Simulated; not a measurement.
# Nb4O9FKPb4H4I4, a composed functional: a self-consistent calculation at fixed positions

Program: an electronic-structure code (development build), plane waves with its own PAW datasets. The cell is a stack of two films. It was generated, and needn't be a real material.

## Input

Lengths are in Å, energies in eV and positions fractional. Keys for the starting density, mixing and convergence are left out.

```yaml
crystal:
  lattice:
    - [8.327448, -0.012349, 0.001792]
    - [-0.006015, 4.060824, 0.003096]
    - [0.002989, 0.010601, 13.896969]
  atoms:
    - { symbol: Nb, position: [0.475435, 0.763112, 0.171832] }
    - { symbol: Nb, position: [0.557829, 0.249251, 0.034008] }
    - { symbol: O, position: [0.569438, 0.789188, 0.023553] }
    - { symbol: Nb, position: [0.658107, 0.308178, 0.240494] }
    - { symbol: Nb, position: [0.275799, 0.267649, 0.109536] }
    - { symbol: F, position: [0.06441, 0.282195, 0.042029] }
    - { symbol: O, position: [0.763396, 0.2702, 0.103009] }
    - { symbol: O, position: [0.671692, 0.767244, 0.245124] }
    - { symbol: O, position: [0.154839, 0.258713, 0.231007] }
    - { symbol: O, position: [0.271929, 0.784859, 0.107913] }
    - { symbol: K, position: [0.956789, 0.784819, 0.173569] }
    - { symbol: Pb, position: [0.067085, 0.443581, 0.854794] }
    - { symbol: Pb, position: [0.931682, 0.962351, 0.511784] }
    - { symbol: Pb, position: [0.576746, 0.457599, 0.412587] }
    - { symbol: Pb, position: [0.418339, 0.925598, 0.747622] }
    - { symbol: O, position: [0.130053, 0.952476, 0.7831] }
    - { symbol: O, position: [0.86056, 0.416235, 0.450542] }
    - { symbol: O, position: [0.629257, 0.931906, 0.479642] }
    - { symbol: O, position: [0.373881, 0.455466, 0.817431] }
    - { symbol: H, position: [0.008401, 0.955304, 0.740304] }
    - { symbol: H, position: [0.002912, 0.463448, 0.409729] }
    - { symbol: H, position: [0.500355, 0.938261, 0.523768] }
    - { symbol: H, position: [0.484069, 0.448253, 0.862929] }
    - { symbol: I, position: [0.797436, 0.438847, 0.66485] }
    - { symbol: I, position: [0.205684, 0.968593, 0.34143] }
    - { symbol: I, position: [0.296688, 0.417477, 0.584972] }
    - { symbol: I, position: [0.704422, 0.92513, 0.910993] }
kpoints:
  mp_grid: { grid: [2, 5, 2], shift: [0.5, 0.5, 0.0] }
magnetization:
  spin_polarized: false
scf:
  occupations: { method: fermi_dirac, width: 0.0266 }
  lower_state_search: "off"
hamiltonian:
  pseudopotentials: { kind: paw }
  xc: { exchange: r2scan, correlation: pbe }
basis:
  ecutwfc: 500
```

## Result

- Free energy: -103567.7741 eV per cell, -3835.8435 eV per atom (its zero depends on the PAW datasets)
- Energy extrapolated to zero smearing: -103567.7634 eV per cell
- Valence electrons: 250
- k-points at the start of the run: 10
- Spin: not polarised

Electrons near each atom are the smooth valence density's integral over a sphere (radii in Å: Nb 1.40, O 0.95, F 0.96, K 1.40, Pb 1.40, H 0.66, I 1.40). The spheres may overlap, only waves up to 11 Å⁻¹ are summed, and the values aren't ionic charges.

| Atom | Electrons |
|---|---|
| Nb 1 | 12.12 |
| Nb 2 | 12.15 |
| O 3 | 5.95 |
| Nb 4 | 11.96 |
| Nb 5 | 11.98 |
| F 6 | 6.76 |
| O 7 | 5.71 |
| O 8 | 5.94 |
| O 9 | 5.77 |
| O 10 | 5.92 |
| K 11 | 7.91 |
| Pb 12 | 11.82 |
| Pb 13 | 11.97 |
| Pb 14 | 12.06 |
| Pb 15 | 11.95 |
| O 16 | 5.72 |
| O 17 | 5.69 |
| O 18 | 5.69 |
| O 19 | 5.77 |
| H 20 | 0.66 |
| H 21 | 0.54 |
| H 22 | 0.60 |
| H 23 | 0.77 |
| I 24 | 15.15 |
| I 25 | 15.22 |
| I 26 | 15.13 |
| I 27 | 15.44 |

Long-wave Fourier components of the smooth valence density, as its integral over the cell times exp(-iG·r), in electrons:

| h k l | d, Å | Re | Im |
|---|---|---|---|
| 0 0 1 | 13.897 | 11.8 | -18.1 |
| 1 0 0 | 8.327 | -21.4 | 2.86 |
| 1 0 1 | 7.144 | -12.9 | 8.83 |
| 1 0 -1 | 7.142 | -13.6 | -13.7 |
| 0 0 2 | 6.949 | -2.68 | -17.1 |
| 1 0 2 | 5.336 | -5.85 | 24.9 |
| 1 0 -2 | 5.334 | 7.85 | 11.2 |
| 0 0 3 | 4.632 | -22.7 | -11.5 |
| 2 0 0 | 4.164 | -16.4 | -19.4 |
| 0 1 0 | 4.061 | -0.71 | -14.7 |
| 1 0 3 | 4.049 | -24.7 | 14.4 |
| 1 0 -3 | 4.047 | 6.47 | -4.45 |
| 2 0 1 | 3.989 | -19.1 | -21.7 |
| 2 0 -1 | 3.988 | 38.6 | -24.9 |

This state isn't known to be the ground state.
